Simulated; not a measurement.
# S8Cu4Cd2Sn2, PBE: a self-consistent calculation at fixed positions

Program: an electronic-structure code (development build), plane waves with its own PAW datasets. The cell is a known structure type with other elements put in, then strained and with its atoms displaced. It was generated, and needn't be a real material.

## Input

Lengths are in Å, energies in eV and positions fractional. Keys for the starting density, mixing and convergence are left out.

```yaml
crystal:
  lattice:
    - [7.656588, -0.023373, -0.018361]
    - [-0.019918, 6.605154, 0.000594]
    - [-0.015036, 0.000571, 6.314163]
  atoms:
    - { symbol: S, position: [0.222596, 0.352017, 0.363207] }
    - { symbol: S, position: [0.271352, 0.676615, 0.877129] }
    - { symbol: S, position: [0.799125, 0.323696, 0.358833] }
    - { symbol: S, position: [0.703593, 0.655035, 0.837026] }
    - { symbol: S, position: [0.990737, 0.199885, 0.823865] }
    - { symbol: S, position: [0.488216, 0.806473, 0.358674] }
    - { symbol: Cu, position: [0.254897, 0.334637, 0.004651] }
    - { symbol: Cu, position: [0.275313, 0.683458, 0.47452] }
    - { symbol: Cu, position: [0.742913, 0.327899, 0.995894] }
    - { symbol: Cu, position: [0.74121, 0.677725, 0.499662] }
    - { symbol: S, position: [0.982, 0.859659, 0.397423] }
    - { symbol: S, position: [0.499258, 0.152328, 0.878291] }
    - { symbol: Cd, position: [0.021752, 0.85918, 0.991053] }
    - { symbol: Cd, position: [0.508101, 0.168139, 0.491376] }
    - { symbol: Sn, position: [0.000285, 0.190113, 0.479169] }
    - { symbol: Sn, position: [0.504563, 0.821973, 0.976379] }
kpoints:
  mp_grid: { grid: [3, 3, 3], shift: [0.5, 0.0, 0.5] }
magnetization:
  spin_polarized: false
scf:
  occupations: { method: fermi_dirac }
  lower_state_search: "off"
hamiltonian:
  pseudopotentials: { kind: paw }
  xc: pbe
basis:
  ecutwfc: 420
```

## Result

- Free energy: -62273.2717 eV per cell, -3892.0795 eV per atom (its zero depends on the PAW datasets)
- Energy extrapolated to zero smearing: -62273.2715 eV per cell
- Valence electrons: 192
- k-points at the start of the run: 14
- Spin: not polarised

Electrons near each atom are the smooth valence density's integral over a sphere (radii in Å: S 1.32, Cu 1.40, Cd 1.40, Sn 1.40). The spheres may overlap, only waves up to 11 Å⁻¹ are summed, and the values aren't ionic charges.

| Atom | Electrons |
|---|---|
| S 1 | 5.67 |
| S 2 | 5.71 |
| S 3 | 5.97 |
| S 4 | 5.76 |
| S 5 | 5.62 |
| S 6 | 5.78 |
| Cu 7 | 18.57 |
| Cu 8 | 18.89 |
| Cu 9 | 18.63 |
| Cu 10 | 18.79 |
| S 11 | 5.54 |
| S 12 | 5.57 |
| Cd 13 | 18.75 |
| Cd 14 | 18.76 |
| Sn 15 | 13.49 |
| Sn 16 | 13.09 |

Long-wave Fourier components of the smooth valence density, as its integral over the cell times exp(-iG·r), in electrons:

| h k l | d, Å | Re | Im |
|---|---|---|---|
| 1 0 0 | 7.656 | -5.10 | -0.90 |
| 0 1 0 | 6.605 | -3.26 | -1.07 |
| 0 0 1 | 6.314 | -1.37 | -1.54 |
| 1 -1 0 | 5.016 | 0.17 | -0.85 |
| 1 1 0 | 4.986 | 7.22 | 0.20 |
| 1 0 -1 | 4.883 | 14.0 | -1.86 |
| 1 0 1 | 4.860 | 5.51 | -6.31 |
| 0 1 1 | 4.564 | -1.61 | -11.7 |
| 0 1 -1 | 4.564 | 2.05 | -15.0 |
| 1 -1 -1 | 3.934 | 2.80 | -6.42 |
| 1 -1 1 | 3.921 | 8.38 | -2.34 |
| 1 1 -1 | 3.919 | 7.39 | 4.43 |
| 1 1 1 | 3.908 | 12.1 | 1.27 |
| 2 0 0 | 3.828 | -12.2 | -1.79 |

This state isn't known to be the ground state.
